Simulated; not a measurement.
# Br6Ti2, PBE: a self-consistent calculation at fixed positions

Program: an electronic-structure code (development build), plane waves with its own PAW datasets. The cell is strained, with displaced atoms. It was generated, and needn't be a real material.

## Input

Lengths are in Å, energies in eV and positions fractional. Keys for the starting density, mixing and convergence are left out.

```yaml
crystal:
  lattice:
    - [6.444516, 0.003576, 0.009458]
    - [3.220671, 5.580274, -0.000257]
    - [3.213994, 1.853732, 6.242865]
  atoms:
    - { symbol: Br, position: [0.071089, 0.958309, 0.741387] }
    - { symbol: Br, position: [0.870376, 0.143238, 0.179294] }
    - { symbol: Br, position: [0.230425, 0.455842, 0.296872] }
    - { symbol: Br, position: [0.744305, 0.63265, 0.702042] }
    - { symbol: Ti, position: [0.293835, 0.791646, 0.999477] }
    - { symbol: Ti, position: [0.676026, 0.187869, 0.979676] }
    - { symbol: Br, position: [0.638799, 0.729008, 0.21829] }
    - { symbol: Br, position: [0.455185, 0.236038, 0.738126] }
kpoints:
  mp_grid: { grid: [4, 4, 3], shift: [0.0, 0.0, 0.0] }
magnetization:
  spin_polarized: false
scf:
  occupations: { method: fermi_dirac }
  lower_state_search: "off"
hamiltonian:
  pseudopotentials: { kind: paw }
  xc: pbe
basis:
  ecutwfc: 420
```

## Result

- Free energy: -21705.7899 eV per cell, -2713.2237 eV per atom (its zero depends on the PAW datasets)
- Energy extrapolated to zero smearing: -21705.6649 eV per cell
- Valence electrons: 66
- k-points at the start of the run: 26
- Spin: not polarised

Electrons near each atom are the smooth valence density's integral over a sphere (radii in Å: Br 1.40, Ti 1.40). The spheres may overlap, only waves up to 11 Å⁻¹ are summed, and the values aren't ionic charges.

| Atom | Electrons |
|---|---|
| Br 1 | 6.16 |
| Br 2 | 6.27 |
| Br 3 | 6.12 |
| Br 4 | 6.03 |
| Ti 5 | 10.77 |
| Ti 6 | 11.02 |
| Br 7 | 6.03 |
| Br 8 | 6.07 |

Long-wave Fourier components of the smooth valence density, as its integral over the cell times exp(-iG·r), in electrons:

| h k l | d, Å | Re | Im |
|---|---|---|---|
| 0 0 1 | 6.240 | 20.0 | 2.06 |
| 0 1 0 | 5.349 | 5.70 | 0.18 |
| 1 1 1 | 5.347 | 16.9 | 2.02 |
| 1 0 0 | 5.346 | -6.83 | 3.62 |
| 1 0 1 | 4.795 | -5.86 | 0.28 |
| 1 1 0 | 4.795 | 13.4 | 3.01 |
| 0 1 1 | 4.787 | 10.6 | 4.21 |
| 0 1 -1 | 3.589 | 6.47 | -4.18 |
| 1 1 2 | 3.584 | 7.60 | 1.03 |
| 1 0 -1 | 3.583 | -4.91 | 2.51 |
| 2 1 1 | 3.222 | -3.27 | -4.12 |
| 1 2 1 | 3.221 | 4.17 | 6.03 |
| 1 -1 0 | 3.221 | -6.96 | 0.44 |
| 0 0 2 | 3.120 | -1.28 | -2.37 |

This state isn't known to be the ground state.
